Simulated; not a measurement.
# F6NiHf, PBE with spin-orbit coupling: a self-consistent calculation at fixed positions

Program: an electronic-structure code (development build), plane waves with its own PAW datasets. The cell is a known structure type with other elements put in, at an estimated volume. It was generated, and needn't be a real material.

## Input

Lengths are in Å, energies in eV and positions fractional. Keys for the starting density, mixing and convergence are left out.

```yaml
crystal:
  lattice:
    - [0.0, 4.049982, 4.049982]
    - [4.049982, 0.0, 4.049982]
    - [4.049982, 4.049982, 0.0]
  atoms:
    - { symbol: F, position: [0.24491, 0.24491, 0.75509] }
    - { symbol: F, position: [0.75509, 0.75509, 0.24491] }
    - { symbol: F, position: [0.75509, 0.24491, 0.24491] }
    - { symbol: F, position: [0.24491, 0.75509, 0.75509] }
    - { symbol: F, position: [0.24491, 0.75509, 0.24491] }
    - { symbol: F, position: [0.75509, 0.24491, 0.75509] }
    - { symbol: Ni, position: [0.5, 0.5, 0.5], spin: 2, spin_axis: [0.0, 0.70711, 0.70711] }
    - { symbol: Hf, position: [0.0, 0.0, 0.0] }
kpoints:
  mp_grid: { grid: [4, 4, 4], shift: [0.0, 0.0, 0.0] }
magnetization:
  noncollinear: true
  spin_orbit: true
scf:
  occupations: { method: fermi_dirac }
hamiltonian:
  pseudopotentials: { kind: paw_fr }
  xc: pbe
basis:
  ecutwfc: 420
```

## Result

- Free energy: -26437.4037 eV per cell, -3304.6755 eV per atom (its zero depends on the PAW datasets)
- Energy extrapolated to zero smearing: -26437.4035 eV per cell
- Valence electrons: 86
- k-points at the start of the run: 18
- Spin: spinor wavefunctions
- Total spin moment of the cell: about (0.0, 1.4, 1.4) μB

Electrons near each atom are the smooth valence density's integral over a sphere (radii in Å: F 0.96, Ni 1.38, Hf 1.40). The spheres may overlap, only waves up to 11 Å⁻¹ are summed, and the values aren't ionic charges. The spin moments are the program's own, under a smooth weight round each atom that overlaps its neighbours', so an atom can show some of a neighbour's spin and they needn't add up to the total.

| Atom | Electrons | Spin moment (x, y, z), μB |
|---|---|---|
| F 1 | 6.76 | 0.00, 0.06, 0.06 |
| F 2 | 6.76 | 0.00, 0.06, 0.06 |
| F 3 | 6.76 | 0.00, 0.06, 0.06 |
| F 4 | 6.76 | 0.00, 0.06, 0.06 |
| F 5 | 6.76 | 0.00, 0.06, 0.06 |
| F 6 | 6.76 | 0.00, 0.06, 0.06 |
| Ni 7 | 17.19 | 0.00, 1.21, 1.21 |
| Hf 8 | 24.62 | 0.00, 0.02, 0.02 |

Long-wave Fourier components of the smooth valence density, as its integral over the cell times exp(-iG·r), in electrons:

| h k l | d, Å | Re | Im |
|---|---|---|---|
| 0 0 1 | 4.676 | 6.93 | 0.00 |
| 0 1 0 | 4.676 | 6.93 | 0.00 |
| 1 0 0 | 4.676 | 6.93 | 0.00 |
| 1 1 1 | 4.676 | 6.93 | 0.00 |
| 0 1 1 | 4.050 | 47.3 | 0.00 |
| 1 0 1 | 4.050 | 47.3 | 0.00 |
| 1 1 0 | 4.050 | 47.3 | 0.00 |
| 0 1 -1 | 2.864 | 19.2 | 0.00 |
| 1 0 -1 | 2.864 | 19.2 | 0.00 |
| 1 1 2 | 2.864 | 19.2 | 0.00 |
| 1 2 1 | 2.864 | 19.2 | 0.00 |
| 1 -1 0 | 2.864 | 19.2 | 0.00 |
| 2 1 1 | 2.864 | 19.2 | 0.00 |
| 0 1 2 | 2.442 | 2.57 | 0.00 |

This state isn't known to be the ground state.
